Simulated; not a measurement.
# BrI2NLi6, r2SCAN with spin-orbit coupling: a self-consistent calculation at fixed positions

Program: an electronic-structure code (development build), plane waves with its own PAW datasets. The cell matches entry 4004106 of the Crystallography Open Database, at 0.978 times its volume per atom.

## Input

Lengths are in Å, energies in eV and positions fractional. Keys for the starting density, mixing and convergence are left out.

```yaml
crystal:
  lattice:
    - [0.0, 4.59696, 4.59696]
    - [4.59696, 0.0, 4.59696]
    - [4.59696, 4.59696, 0.0]
  atoms:
    - { symbol: Br, position: [0.0, 0.0, 0.0] }
    - { symbol: I, position: [0.75, 0.75, 0.75] }
    - { symbol: I, position: [0.25, 0.25, 0.25] }
    - { symbol: "N", position: [0.5, 0.5, 0.5] }
    - { symbol: Li, position: [0.6834, 0.3166, 0.6834] }
    - { symbol: Li, position: [0.6834, 0.3166, 0.3166] }
    - { symbol: Li, position: [0.3166, 0.6834, 0.3166] }
    - { symbol: Li, position: [0.3166, 0.6834, 0.6834] }
    - { symbol: Li, position: [0.6834, 0.6834, 0.3166] }
    - { symbol: Li, position: [0.3166, 0.3166, 0.6834] }
kpoints:
  mp_grid: { grid: [4, 4, 4], shift: [0.0, 0.0, 0.0] }
magnetization:
  noncollinear: true
  spin_orbit: true
scf:
  occupations: { method: fermi_dirac }
hamiltonian:
  pseudopotentials: { kind: paw_fr }
  xc: r2scan
basis:
  ecutwfc: 500
```

## Result

- Free energy: -19446.1324 eV per cell, -1944.6132 eV per atom (its zero depends on the PAW datasets)
- Energy extrapolated to zero smearing: -19446.1324 eV per cell
- Valence electrons: 64
- k-points at the start of the run: 8
- Spin: spinor wavefunctions, with every site's spin moment under 0.01 μB

Electrons near each atom are the smooth valence density's integral over a sphere (radii in Å: Br 1.40, I 1.40, N 1.02, Li 1.40). The spheres may overlap, only waves up to 11 Å⁻¹ are summed, and the values aren't ionic charges.

| Atom | Electrons |
|---|---|
| Br 1 | 6.13 |
| I 2 | 15.15 |
| I 3 | 15.15 |
| N 4 | 5.22 |
| Li 5 | 3.53 |
| Li 6 | 3.53 |
| Li 7 | 3.53 |
| Li 8 | 3.53 |
| Li 9 | 3.53 |
| Li 10 | 3.53 |

Long-wave Fourier components of the smooth valence density, as its integral over the cell times exp(-iG·r), in electrons:

| h k l | d, Å | Re | Im |
|---|---|---|---|
| 0 0 1 | 5.308 | -5.34 | 0.00 |
| 0 1 0 | 5.308 | -5.34 | 0.00 |
| 1 0 0 | 5.308 | -5.34 | 0.00 |
| 1 1 1 | 5.308 | -5.34 | 0.00 |
| 0 1 1 | 4.597 | -11.1 | 0.00 |
| 1 0 1 | 4.597 | -11.1 | 0.00 |
| 1 1 0 | 4.597 | -11.1 | 0.00 |
| 0 1 -1 | 3.251 | 27.9 | 0.00 |
| 1 0 -1 | 3.251 | 27.9 | 0.00 |
| 1 1 2 | 3.251 | 27.9 | 0.00 |
| 1 2 1 | 3.251 | 27.9 | 0.00 |
| 1 -1 0 | 3.251 | 27.9 | 0.00 |
| 2 1 1 | 3.251 | 27.9 | 0.00 |
| 0 1 2 | 2.772 | -0.60 | 0.00 |

This state isn't known to be the ground state.
